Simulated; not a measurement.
# La2Si4Ru2, LDA: a self-consistent calculation at fixed positions

Program: an electronic-structure code (development build), plane waves with its own PAW datasets. The cell is a known structure type with other elements put in, at an estimated volume. It was generated, and needn't be a real material.

## Input

Lengths are in Å, energies in eV and positions fractional. Keys for the starting density, mixing and convergence are left out.

```yaml
crystal:
  lattice:
    - [2.073008, 3.590553, 0.0]
    - [-2.073008, 3.590553, 0.0]
    - [0.0, 0.0, 11.30076]
  atoms:
    - { symbol: La, position: [0.0, 0.0, 0.1867] }
    - { symbol: La, position: [0.0, 0.0, 0.8133] }
    - { symbol: Si, position: [0.3333, 0.3334, 0.9935] }
    - { symbol: Si, position: [0.6667, 0.6666, 0.0065] }
    - { symbol: Si, position: [0.3333, 0.3334, 0.3593] }
    - { symbol: Si, position: [0.6667, 0.6666, 0.6407] }
    - { symbol: Ru, position: [0.3333, 0.3334, 0.583] }
    - { symbol: Ru, position: [0.6667, 0.6666, 0.417] }
kpoints:
  mp_grid: { grid: [5, 5, 2], shift: [0.0, 0.0, 0.5] }
magnetization:
  spin_polarized: false
scf:
  occupations: { method: methfessel_paxton, width: 0.0419 }
  lower_state_search: "off"
hamiltonian:
  pseudopotentials: { kind: paw }
  xc: lda
basis:
  ecutwfc: 420
```

## Result

- Free energy: -26107.1627 eV per cell, -3263.3953 eV per atom (its zero depends on the PAW datasets)
- Energy extrapolated to zero smearing: -26107.1625 eV per cell
- Valence electrons: 70
- k-points at the start of the run: 15
- Spin: not polarised

Electrons near each atom are the smooth valence density's integral over a sphere (radii in Å: La 1.40, Si 1.40, Ru 1.40). The spheres may overlap, only waves up to 11 Å⁻¹ are summed, and the values aren't ionic charges.

| Atom | Electrons |
|---|---|
| La 1 | 8.25 |
| La 2 | 8.25 |
| Si 3 | 3.53 |
| Si 4 | 3.53 |
| Si 5 | 3.57 |
| Si 6 | 3.57 |
| Ru 7 | 15.08 |
| Ru 8 | 15.08 |

Long-wave Fourier components of the smooth valence density, as its integral over the cell times exp(-iG·r), in electrons:

| h k l | d, Å | Re | Im |
|---|---|---|---|
| 0 0 1 | 11.301 | -16.2 | 0.00 |
| 0 0 2 | 5.650 | 7.14 | 0.00 |
| 0 0 3 | 3.767 | -3.78 | 0.00 |
| 0 1 0 | 3.591 | -4.01 | 0.00 |
| 1 1 0 | 3.591 | -4.00 | 0.00 |
| 1 0 0 | 3.591 | -4.00 | 0.00 |
| 0 1 1 | 3.422 | 20.0 | 0.00 |
| 0 1 -1 | 3.422 | 5.09 | 0.00 |
| 1 1 1 | 3.422 | 5.07 | 0.00 |
| 1 1 -1 | 3.422 | 20.0 | 0.00 |
| 1 0 1 | 3.422 | 20.0 | 0.00 |
| 1 0 -1 | 3.422 | 5.07 | 0.00 |
| 0 1 2 | 3.030 | -23.9 | 0.00 |
| 0 1 -2 | 3.030 | 1.14 | 0.00 |

This state isn't known to be the ground state.
